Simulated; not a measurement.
# Ni4P4S4Se, r2SCAN: a self-consistent calculation at fixed positions

Program: an electronic-structure code (development build), plane waves with its own PAW datasets. The cell is a crystal's, with a point defect. It was generated, and needn't be a real material.

## Input

Lengths are in Å, energies in eV and positions fractional. Keys for the starting density, mixing and convergence are left out.

```yaml
crystal:
  lattice:
    - [5.8446, 0.00955, 0.025762]
    - [0.00955, 5.8371, 0.00964]
    - [0.025762, 0.00964, 5.768306]
  atoms:
    - { symbol: Ni, position: [0.009921, 0.001883, 0.99853] }
    - { symbol: Ni, position: [0.502286, 0.007798, 0.498248] }
    - { symbol: Ni, position: [0.502879, 0.542609, 0.004617] }
    - { symbol: Ni, position: [0.995348, 0.484278, 0.48454] }
    - { symbol: P, position: [0.597486, 0.61515, 0.630561] }
    - { symbol: P, position: [0.895649, 0.387328, 0.117702] }
    - { symbol: P, position: [0.113049, 0.869608, 0.390745] }
    - { symbol: P, position: [0.379861, 0.105983, 0.875299] }
    - { symbol: S, position: [0.365581, 0.373335, 0.399879] }
    - { symbol: S, position: [0.112047, 0.616906, 0.885613] }
    - { symbol: S, position: [0.886962, 0.111816, 0.620822] }
    - { symbol: S, position: [0.642746, 0.901513, 0.079926] }
    - { symbol: Se, position: [0.242395, 0.645562, 0.177588] }
kpoints:
  mp_grid: { grid: [3, 3, 3], shift: [0.0, 0.0, 0.0] }
magnetization:
  spin_polarized: false
scf:
  occupations: { method: tetrahedron }
  lower_state_search: "off"
hamiltonian:
  pseudopotentials: { kind: paw }
  xc: r2scan
basis:
  ecutwfc: 500
```

## Result

- Free energy: -35511.9489 eV per cell, -2731.6884 eV per atom (its zero depends on the PAW datasets)
- Valence electrons: 132
- k-points at the start of the run: 14
- Spin: not polarised

Electrons near each atom are the smooth valence density's integral over a sphere (radii in Å: Ni 1.38, P 1.39, S 1.32, Se 1.40). The spheres may overlap, only waves up to 11 Å⁻¹ are summed, and the values aren't ionic charges.

| Atom | Electrons |
|---|---|
| Ni 1 | 17.91 |
| Ni 2 | 17.65 |
| Ni 3 | 18.52 |
| Ni 4 | 17.92 |
| P 5 | 4.37 |
| P 6 | 4.56 |
| P 7 | 5.19 |
| P 8 | 4.41 |
| S 9 | 5.58 |
| S 10 | 6.05 |
| S 11 | 5.34 |
| S 12 | 5.42 |
| Se 13 | 17.16 |

Long-wave Fourier components of the smooth valence density, as its integral over the cell times exp(-iG·r), in electrons:

| h k l | d, Å | Re | Im |
|---|---|---|---|
| 1 0 0 | 5.844 | 1.76 | -14.4 |
| 0 1 0 | 5.837 | -7.38 | 12.8 |
| 0 0 1 | 5.768 | 6.63 | -12.9 |
| 1 1 0 | 4.137 | 8.67 | 4.78 |
| 1 0 1 | 4.124 | -11.1 | -6.33 |
| 1 -1 0 | 4.123 | -10.7 | 13.2 |
| 0 1 1 | 4.110 | 6.06 | 22.1 |
| 0 1 -1 | 4.096 | -10.9 | 3.50 |
| 1 0 -1 | 4.087 | 11.9 | -4.55 |
| 1 1 1 | 3.375 | 58.6 | -6.23 |
| 1 -1 1 | 3.361 | 49.7 | 14.7 |
| 1 -1 -1 | 3.348 | 38.4 | -3.45 |
| 1 1 -1 | 3.348 | 44.6 | 4.58 |
| 2 0 0 | 2.922 | 44.2 | -2.68 |

This state isn't known to be the ground state.
